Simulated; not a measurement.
# Sc3CoC4, r2SCAN: a self-consistent calculation at fixed positions

Program: an electronic-structure code (development build), plane waves with its own PAW datasets. The cell is a slab in vacuum. It was generated, and needn't be a real material.

## Input

Lengths are in Å, energies in eV and positions fractional. Keys for the starting density, mixing and convergence are left out.

```yaml
crystal:
  lattice:
    - [3.407541, 0.0, 0.0]
    - [1.646361, 6.505215, 0.0]
    - [0.0, 0.0, 20.13297139]
  atoms:
    - { symbol: Sc, position: [0.460808, 0.024892, 0.42737843] }
    - { symbol: Sc, position: [0.545284, 0.838303, 0.57780698] }
    - { symbol: Sc, position: [0.278532, 0.47258, 0.49373365] }
    - { symbol: Co, position: [0.849121, 0.182949, 0.53407874], spin: -2.0 }
    - { symbol: C, position: [0.839034, 0.279915, 0.44478322] }
    - { symbol: C, position: [0.729335, 0.467804, 0.57433324] }
    - { symbol: C, position: [0.05692, 0.792255, 0.42219302] }
    - { symbol: C, position: [0.020095, 0.869674, 0.49872289] }
kpoints:
  mp_grid: { grid: [5, 3, 1], shift: [0.5, 0.5, 0.0] }
magnetization:
  spin_polarized: true
scf:
  occupations: { method: fermi_dirac }
  lower_state_search: "off"
hamiltonian:
  pseudopotentials: { kind: paw }
  xc: r2scan
efield:
  axis: 3
  dipole_correction: true
  amplitude: 0.028
basis:
  ecutwfc: 500
```

## Result

- Free energy: -12554.6179 eV per cell, -1569.3272 eV per atom (its zero depends on the PAW datasets)
- Valence electrons: 66
- Spin: collinear
- Total spin moment of the cell: about -1.8 μB

Electrons near each atom are the smooth valence density's integral over a sphere (radii in Å: Sc 1.40, Co 1.39, C 1.06). The spheres may overlap, only waves up to 11 Å⁻¹ are summed, and the values aren't ionic charges. The spin moments are the program's own, from other spheres that don't overlap.

| Atom | Electrons | Spin moment, μB |
|---|---|---|
| Sc 1 | 9.67 | 0.02 |
| Sc 2 | 9.50 | 0.14 |
| Sc 3 | 9.73 | -0.06 |
| Co 4 | 16.96 | -1.45 |
| C 5 | 3.65 | -0.17 |
| C 6 | 3.47 | -0.35 |
| C 7 | 3.63 | 0.08 |
| C 8 | 3.84 | -0.02 |

Long-wave Fourier components of the smooth valence density, as its integral over the cell times exp(-iG·r), in electrons:

| h k l | d, Å | Re | Im |
|---|---|---|---|
| 0 0 1 | 20.133 | -61.3 | 1.99 |
| 0 0 2 | 10.066 | 48.6 | -3.76 |
| 0 0 3 | 6.711 | -31.7 | 5.22 |
| 0 1 0 | 6.505 | 10.3 | -7.78 |
| 0 1 1 | 6.190 | -9.37 | 6.43 |
| 0 1 -1 | 6.190 | -8.57 | 10.1 |
| 0 1 2 | 5.464 | 5.72 | -6.59 |
| 0 1 -2 | 5.464 | 5.11 | -12.4 |
| 0 0 4 | 5.033 | 14.8 | -6.39 |
| 0 1 3 | 4.671 | 0.03 | 8.04 |
| 0 1 -3 | 4.671 | -1.18 | 13.4 |
| 0 0 5 | 4.027 | -1.45 | 7.29 |
| 0 1 4 | 3.981 | -6.71 | -9.97 |
| 0 1 -4 | 3.981 | -1.92 | -12.3 |

This state isn't known to be the ground state.
